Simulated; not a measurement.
# Cr2Cl4, PBE: a self-consistent calculation at fixed positions

Program: an electronic-structure code (development build), plane waves with its own PAW datasets. The cell is strained, with displaced atoms. It was generated, and needn't be a real material.

## Input

Lengths are in Å, energies in eV and positions fractional. Keys for the starting density, mixing and convergence are left out.

```yaml
crystal:
  lattice:
    - [6.154862, -0.001663, 0.058093]
    - [-0.001844, 6.641093, -0.001095]
    - [0.033918, -0.000577, 3.592669]
  atoms:
    - { symbol: Cr, position: [0.978801, 0.016559, 0.034911] }
    - { symbol: Cr, position: [0.508164, 0.477163, 0.50262] }
    - { symbol: Cl, position: [0.246299, 0.37594, 0.991778] }
    - { symbol: Cl, position: [0.702404, 0.620801, 0.964208] }
    - { symbol: Cl, position: [0.768579, 0.150229, 0.482097] }
    - { symbol: Cl, position: [0.235248, 0.868665, 0.479645] }
kpoints:
  mp_grid: { grid: [3, 3, 5], shift: [0.0, 0.5, 0.0] }
magnetization:
  spin_polarized: false
scf:
  occupations: { method: fermi_dirac }
  lower_state_search: "off"
hamiltonian:
  pseudopotentials: { kind: paw }
  xc: pbe
basis:
  ecutwfc: 420
```

## Result

- Free energy: -11074.2836 eV per cell, -1845.7139 eV per atom (its zero depends on the PAW datasets)
- Energy extrapolated to zero smearing: -11074.0049 eV per cell
- Valence electrons: 56
- k-points at the start of the run: 23
- Spin: not polarised

Electrons near each atom are the smooth valence density's integral over a sphere (radii in Å: Cr 1.40, Cl 1.28). The spheres may overlap, only waves up to 11 Å⁻¹ are summed, and the values aren't ionic charges.

| Atom | Electrons |
|---|---|
| Cr 1 | 12.96 |
| Cr 2 | 13.03 |
| Cl 3 | 6.18 |
| Cl 4 | 6.24 |
| Cl 5 | 6.26 |
| Cl 6 | 6.16 |

Long-wave Fourier components of the smooth valence density, as the integral over the cell of the density times exp(-iG·r), in electrons:

| h k l | d, Å | Re | Im |
|---|---|---|---|
| 0 1 0 | 6.641 | -0.99 | -3.63 |
| 1 0 0 | 6.154 | -0.47 | 1.92 |
| 1 -1 0 | 4.515 | 22.9 | 1.29 |
| 1 1 0 | 4.513 | 25.2 | -0.34 |
| 0 0 1 | 3.592 | -0.31 | -1.94 |
| 0 2 0 | 3.321 | 18.0 | 0.92 |
| 0 1 -1 | 3.160 | 9.42 | 4.15 |
| 0 1 1 | 3.159 | 8.17 | -3.08 |
| 1 0 1 | 3.128 | 16.6 | -2.10 |
| 1 0 -1 | 3.077 | 17.2 | 3.06 |
| 2 0 0 | 3.077 | 5.00 | -0.53 |
| 1 -2 0 | 2.923 | -13.3 | 4.59 |
| 1 2 0 | 2.922 | 13.1 | -2.45 |
| 1 -1 1 | 2.830 | 9.66 | 4.38 |

This state isn't known to be the ground state. Spin polarisation was switched off, and a magnetic state may lie much lower.
